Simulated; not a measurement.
# TlCs2F6Bi, r2SCAN: a self-consistent calculation at fixed positions

Program: an electronic-structure code (development build), plane waves with its own PAW datasets. The cell is a slab in vacuum. It was generated, and needn't be a real material.

## Input

Lengths are in Å, energies in eV and positions fractional. Keys for the starting density, mixing and convergence are left out.

```yaml
crystal:
  lattice:
    - [6.924785, 0.0, 0.0]
    - [-3.480293, -5.967881, 0.0]
    - [0.0, 0.0, 16.074939]
  atoms:
    - { symbol: Tl, position: [0.28017, 0.686798, 0.221667] }
    - { symbol: Cs, position: [0.623799, 0.361124, 0.113154] }
    - { symbol: Cs, position: [0.975649, 0.993029, 0.308443] }
    - { symbol: F, position: [0.192798, 0.401054, 0.135957] }
    - { symbol: F, position: [0.966523, 0.519803, 0.325522] }
    - { symbol: F, position: [0.505232, 0.050616, 0.315423] }
    - { symbol: F, position: [0.665541, 0.935247, 0.094257] }
    - { symbol: F, position: [0.081123, 0.905359, 0.107367] }
    - { symbol: F, position: [0.466738, 0.514943, 0.322897] }
    - { symbol: Bi, position: [0.952472, 0.064788, 0.041453] }
kpoints:
  mp_grid: { grid: [3, 3, 1], shift: [0.0, 0.0, 0.0] }
magnetization:
  spin_polarized: false
scf:
  occupations: { method: fermi_dirac, width: 0.0475 }
  lower_state_search: "off"
hamiltonian:
  pseudopotentials: { kind: paw }
  xc: r2scan
basis:
  ecutwfc: 500
```

## Result

- Free energy: -40100.2726 eV per cell, -4010.0273 eV per atom (its zero depends on the PAW datasets)
- Energy extrapolated to zero smearing: -40100.2668 eV per cell
- Valence electrons: 88
- k-points at the start of the run: 5
- Spin: not polarised

Electrons near each atom are the smooth valence density's integral over a sphere (radii in Å: Tl 1.40, Cs 1.40, F 0.96, Bi 1.40). The spheres may overlap, only waves up to 11 Å⁻¹ are summed, and the values aren't ionic charges.

| Atom | Electrons |
|---|---|
| Tl 1 | 11.07 |
| Cs 2 | 6.66 |
| Cs 3 | 6.66 |
| F 4 | 6.66 |
| F 5 | 6.59 |
| F 6 | 6.56 |
| F 7 | 6.77 |
| F 8 | 6.72 |
| F 9 | 6.59 |
| Bi 10 | 12.97 |

Long-wave Fourier components of the smooth valence density, as its integral over the cell times exp(-iG·r), in electrons:

| h k l | d, Å | Re | Im |
|---|---|---|---|
| 0 0 1 | 16.075 | 25.9 | -62.3 |
| 0 0 2 | 8.037 | -13.7 | -16.4 |
| 1 -1 0 | 5.997 | 3.70 | 13.1 |
| 1 0 0 | 5.982 | 9.33 | -5.02 |
| 0 1 0 | 5.968 | 8.33 | 2.28 |
| 1 -1 1 | 5.619 | 17.3 | 13.5 |
| 1 -1 -1 | 5.619 | 2.97 | 5.60 |
| 1 0 1 | 5.606 | 2.27 | 1.44 |
| 1 0 -1 | 5.606 | 19.9 | 3.46 |
| 0 1 1 | 5.595 | 19.4 | -2.28 |
| 0 1 -1 | 5.595 | 8.34 | -5.14 |
| 0 0 3 | 5.358 | 15.2 | -13.3 |
| 1 -1 2 | 4.807 | 22.6 | -3.96 |
| 1 -1 -2 | 4.807 | 7.21 | 7.18 |

This state isn't known to be the ground state.
